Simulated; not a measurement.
# Ge4N4O2, PBE: a self-consistent calculation at fixed positions

Program: an electronic-structure code (development build), plane waves with its own PAW datasets. The cell is a slab in vacuum. It was generated, and needn't be a real material.

## Input

Lengths are in Å, energies in eV and positions fractional. Keys for the starting density, mixing and convergence are left out.

```yaml
crystal:
  lattice:
    - [5.442056, 0.0, 0.0]
    - [2.456014, 4.871566, 0.0]
    - [0.0, 0.0, 21.08575415]
  atoms:
    - { symbol: Ge, position: [0.315121, 0.051555, 0.4100599] }
    - { symbol: Ge, position: [0.67159, 0.005395, 0.54078907] }
    - { symbol: Ge, position: [0.985583, 0.706744, 0.40879611] }
    - { symbol: Ge, position: [0.038848, 0.340729, 0.54178481] }
    - { symbol: "N", position: [0.312307, 0.083545, 0.59120389] }
    - { symbol: "N", position: [0.638352, 0.947498, 0.45557169] }
    - { symbol: "N", position: [0.960772, 0.63627, 0.57661958] }
    - { symbol: "N", position: [0.991285, 0.394669, 0.45693369] }
    - { symbol: O, position: [0.256946, 0.72767, 0.45075721] }
    - { symbol: O, position: [0.720817, 0.308843, 0.57955125] }
kpoints:
  mp_grid: { grid: [4, 4, 1], shift: [0.5, 0.5, 0.0] }
magnetization:
  spin_polarized: false
scf:
  occupations: { method: fermi_dirac }
hamiltonian:
  pseudopotentials: { kind: paw }
  xc: pbe
basis:
  ecutwfc: 420
efield:
  axis: 3
  dipole_correction: true
```

## Result

- Free energy: -19839.6352 eV per cell, -1983.9635 eV per atom (its zero depends on the PAW datasets)
- Energy extrapolated to zero smearing: -19839.4494 eV per cell
- Valence electrons: 88
- k-points at the start of the run: 8
- Spin: not polarised

Electrons near each atom are the smooth valence density's integral over a sphere (radii in Å: Ge 1.40, N 1.02, O 0.95). The spheres may overlap, only waves up to 11 Å⁻¹ are summed, and the values aren't ionic charges.

| Atom | Electrons |
|---|---|
| Ge 1 | 13.08 |
| Ge 2 | 13.34 |
| Ge 3 | 13.55 |
| Ge 4 | 14.60 |
| N 5 | 4.54 |
| N 6 | 4.94 |
| N 7 | 4.81 |
| N 8 | 4.85 |
| O 9 | 5.59 |
| O 10 | 5.50 |

Long-wave Fourier components of the smooth valence density, as the integral over the cell of the density times exp(-iG·r), in electrons:

| h k l | d, Å | Re | Im |
|---|---|---|---|
| 0 0 1 | 21.086 | -79.1 | -4.39 |
| 0 0 2 | 10.543 | 55.5 | 6.15 |
| 0 0 3 | 7.029 | -24.7 | -4.03 |
| 0 0 4 | 5.271 | -4.35 | -1.43 |
| 0 1 0 | 4.872 | 12.0 | -2.45 |
| 1 0 0 | 4.859 | 15.6 | -1.68 |
| 0 1 1 | 4.747 | -0.47 | -0.19 |
| 0 1 -1 | 4.747 | -20.5 | 6.05 |
| 1 0 1 | 4.735 | -22.5 | -1.62 |
| 1 0 -1 | 4.735 | -5.52 | 2.46 |
| 1 1 0 | 4.640 | -28.3 | 3.32 |
| 1 1 1 | 4.531 | 26.9 | -0.81 |
| 1 1 -1 | 4.531 | 24.1 | -5.39 |
| 0 1 2 | 4.422 | -10.9 | 0.93 |

This state isn't known to be the ground state.
